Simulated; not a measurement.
# Th4Ag2, PBE: a self-consistent calculation at fixed positions

Program: an electronic-structure code (development build), plane waves with its own PAW datasets. The cell is strained, with displaced atoms. It was generated, and needn't be a real material.

## Input

Lengths are in Å, energies in eV and positions fractional. Keys for the starting density, mixing and convergence are left out.

```yaml
crystal:
  lattice:
    - [-0.045647, -0.118077, 5.840505]
    - [3.989549, -3.938523, 2.967294]
    - [3.906751, 3.810079, -3.026586]
  atoms:
    - { symbol: Th, position: [0.632018, 0.505847, 0.813176] }
    - { symbol: Th, position: [0.150797, 0.18513, 0.503969] }
    - { symbol: Th, position: [0.341096, 0.494404, 0.191829] }
    - { symbol: Th, position: [0.837284, 0.827792, 0.503189] }
    - { symbol: Ag, position: [0.25163, 0.996695, 1.1e-05] }
    - { symbol: Ag, position: [0.740294, 0.001384, 0.993905] }
kpoints:
  mp_grid: { grid: [4, 3, 4], shift: [0.0, 0.5, 0.0] }
magnetization:
  spin_polarized: false
scf:
  occupations: { method: fermi_dirac }
  lower_state_search: "off"
hamiltonian:
  pseudopotentials: { kind: paw }
  xc: pbe
basis:
  ecutwfc: 420
```

## Result

- Free energy: -68116.2108 eV per cell, -11352.7018 eV per atom (its zero depends on the PAW datasets)
- Energy extrapolated to zero smearing: -68116.0785 eV per cell
- Valence electrons: 86
- k-points at the start of the run: 26
- Spin: not polarised

Electrons near each atom are the smooth valence density's integral over a sphere (radii in Å: Th 1.40, Ag 1.40). The spheres may overlap, only waves up to 11 Å⁻¹ are summed, and the values aren't ionic charges.

| Atom | Electrons |
|---|---|
| Th 1 | 8.53 |
| Th 2 | 8.52 |
| Th 3 | 8.53 |
| Th 4 | 8.52 |
| Ag 5 | 18.17 |
| Ag 6 | 18.17 |

Long-wave Fourier components of the smooth valence density, as the integral over the cell of the density times exp(-iG·r), in electrons:

| h k l | d, Å | Re | Im |
|---|---|---|---|
| 0 1 0 | 5.577 | 23.9 | -0.08 |
| 0 0 1 | 5.393 | 22.8 | 0.92 |
| 1 0 -1 | 4.730 | -1.23 | 0.26 |
| 1 1 -1 | 4.728 | -0.46 | -0.65 |
| 1 1 0 | 4.656 | 0.35 | 0.72 |
| 1 0 0 | 4.546 | -1.93 | -0.47 |
| 0 1 1 | 3.946 | 19.8 | 1.16 |
| 0 1 -1 | 3.811 | 20.5 | -0.34 |
| 1 2 0 | 3.041 | -12.0 | -0.02 |
| 1 -1 -1 | 3.029 | -11.9 | -1.12 |
| 1 2 -1 | 3.028 | 12.2 | 0.28 |
| 1 0 -2 | 3.018 | 11.7 | 1.21 |
| 1 1 -2 | 2.986 | -10.5 | -0.98 |
| 1 -1 0 | 2.949 | 10.4 | 0.92 |

This state isn't known to be the ground state.
